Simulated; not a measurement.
# Ag6Te4Ba2, r2SCAN: a self-consistent calculation at fixed positions

Program: an electronic-structure code (development build), plane waves with its own PAW datasets. The cell is a slab in vacuum. It was generated, and needn't be a real material.

## Input

Lengths are in Å, energies in eV and positions fractional. Keys for the starting density, mixing and convergence are left out.

```yaml
crystal:
  lattice:
    - [8.846765, 0.0, 0.0]
    - [-0.041867, 4.549281, 0.0]
    - [0.0, 0.0, 18.367269]
  atoms:
    - { symbol: Ag, position: [0.52792, 0.676398, 0.029246] }
    - { symbol: Ag, position: [0.564599, 0.117436, 0.131824] }
    - { symbol: Te, position: [0.064985, 0.061366, 0.308741] }
    - { symbol: Te, position: [0.472811, 0.092132, 0.266915] }
    - { symbol: Te, position: [0.326791, 0.137079, 0.036784] }
    - { symbol: Te, position: [0.795154, 0.692857, 0.121743] }
    - { symbol: Ag, position: [0.884206, 0.647345, 0.343795] }
    - { symbol: Ag, position: [0.624716, 0.62835, 0.228707] }
    - { symbol: Ba, position: [0.30555, 0.593967, 0.41566] }
    - { symbol: Ba, position: [0.210432, 0.627074, 0.185568] }
    - { symbol: Ag, position: [0.696841, 0.121367, 0.360772] }
    - { symbol: Ag, position: [0.820491, 0.105655, 0.220195] }
kpoints:
  mp_grid: { grid: [2, 4, 1], shift: [0.5, 0.0, 0.0] }
magnetization:
  spin_polarized: false
scf:
  occupations: { method: fermi_dirac, width: 0.0159 }
  lower_state_search: "off"
hamiltonian:
  pseudopotentials: { kind: paw }
  xc: r2scan
basis:
  ecutwfc: 500
```

## Result

- Free energy: -85534.3181 eV per cell, -7127.8598 eV per atom (its zero depends on the PAW datasets)
- Energy extrapolated to zero smearing: -85534.3178 eV per cell
- Valence electrons: 198
- k-points at the start of the run: 4
- Spin: not polarised

Electrons near each atom are the smooth valence density's integral over a sphere (radii in Å: Ag 1.40, Te 1.40, Ba 1.40). The spheres may overlap, only waves up to 11 Å⁻¹ are summed, and the values aren't ionic charges.

| Atom | Electrons |
|---|---|
| Ag 1 | 17.97 |
| Ag 2 | 18.21 |
| Te 3 | 14.26 |
| Te 4 | 14.32 |
| Te 5 | 14.12 |
| Te 6 | 14.25 |
| Ag 7 | 18.09 |
| Ag 8 | 18.30 |
| Ba 9 | 7.28 |
| Ba 10 | 7.34 |
| Ag 11 | 18.04 |
| Ag 12 | 18.19 |

Long-wave Fourier components of the smooth valence density, as its integral over the cell times exp(-iG·r), in electrons:

| h k l | d, Å | Re | Im |
|---|---|---|---|
| 0 0 1 | 18.367 | 29.7 | -143 |
| 0 0 2 | 9.184 | -42.5 | -8.33 |
| 1 0 0 | 8.846 | -36.3 | 44.9 |
| 1 0 1 | 7.970 | 8.40 | 11.8 |
| 1 0 -1 | 7.970 | -80.4 | -15.8 |
| 1 0 2 | 6.371 | -14.5 | -3.58 |
| 1 0 -2 | 6.371 | -20.7 | -63.3 |
| 0 0 3 | 6.122 | 28.7 | -5.84 |
| 1 0 3 | 5.034 | -0.79 | 2.09 |
| 1 0 -3 | 5.034 | 9.49 | -18.2 |
| 0 0 4 | 4.592 | -0.66 | -23.4 |
| 0 1 0 | 4.549 | 24.9 | 4.87 |
| 2 0 0 | 4.423 | -1.70 | -1.44 |
| 0 1 1 | 4.416 | 0.60 | -16.3 |

This state isn't known to be the ground state.
